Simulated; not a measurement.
# Cu2Sc2O4, a composed functional: a self-consistent calculation at fixed positions

Program: an electronic-structure code (development build), plane waves with its own PAW datasets. The cell is strained, with displaced atoms. It was generated, and needn't be a real material.

## Input

Lengths are in Å, energies in eV and positions fractional. Keys for the starting density, mixing and convergence are left out.

```yaml
crystal:
  lattice:
    - [1.656938, 2.874728, 0.069039]
    - [-1.629155, 2.858687, 0.019392]
    - [0.175993, 0.180986, 11.255398]
  atoms:
    - { symbol: Cu, position: [0.34979, 0.30267, 0.248668] }
    - { symbol: Cu, position: [0.713476, 0.63636, 0.740477] }
    - { symbol: Sc, position: [0.987619, 0.019512, 0.992062] }
    - { symbol: Sc, position: [0.923999, 0.067972, 0.492381] }
    - { symbol: O, position: [0.38913, 0.23394, 0.091604] }
    - { symbol: O, position: [0.656285, 0.686054, 0.573603] }
    - { symbol: O, position: [0.357603, 0.359223, 0.409392] }
    - { symbol: O, position: [0.658961, 0.71854, 0.90826] }
kpoints:
  mp_grid: { grid: [6, 6, 2], shift: [0.5, 0.0, 0.0] }
magnetization:
  spin_polarized: false
scf:
  occupations: { method: fermi_dirac }
  lower_state_search: "off"
hamiltonian:
  pseudopotentials: { kind: paw }
  xc: { exchange: r2scan, correlation: pbesol }
basis:
  ecutwfc: 500
```

## Result

- Free energy: -19849.4548 eV per cell, -2481.1819 eV per atom (its zero depends on the PAW datasets)
- Energy extrapolated to zero smearing: -19849.4548 eV per cell
- Valence electrons: 84
- k-points at the start of the run: 36
- Spin: not polarised

Electrons near each atom are the smooth valence density's integral over a sphere (radii in Å: Cu 1.40, Sc 1.40, O 0.95). The spheres may overlap, only waves up to 11 Å⁻¹ are summed, and the values aren't ionic charges.

| Atom | Electrons |
|---|---|
| Cu 1 | 19.15 |
| Cu 2 | 18.72 |
| Sc 3 | 9.84 |
| Sc 4 | 10.19 |
| O 5 | 5.81 |
| O 6 | 5.81 |
| O 7 | 5.84 |
| O 8 | 5.80 |

Long-wave Fourier components of the smooth valence density, as its integral over the cell times exp(-iG·r), in electrons:

| h k l | d, Å | Re | Im |
|---|---|---|---|
| 0 0 1 | 11.247 | -1.33 | -0.59 |
| 0 0 2 | 5.624 | -6.52 | -0.03 |
| 0 0 3 | 3.749 | 0.55 | 0.25 |
| 1 1 0 | 2.865 | -14.2 | 0.79 |
| 1 0 0 | 2.861 | -11.3 | 6.70 |
| 0 1 0 | 2.839 | -7.45 | -5.31 |
| 0 0 4 | 2.812 | 29.9 | 5.27 |
| 1 0 1 | 2.801 | -31.5 | 3.22 |
| 1 1 1 | 2.798 | 28.2 | -0.86 |
| 0 1 -1 | 2.760 | 36.5 | 4.72 |
| 1 1 -1 | 2.756 | -31.8 | 0.63 |
| 0 1 1 | 2.745 | -27.5 | -4.37 |
| 1 0 -1 | 2.745 | 32.0 | -8.74 |
| 1 0 2 | 2.595 | 17.9 | 3.68 |

This state isn't known to be the ground state.
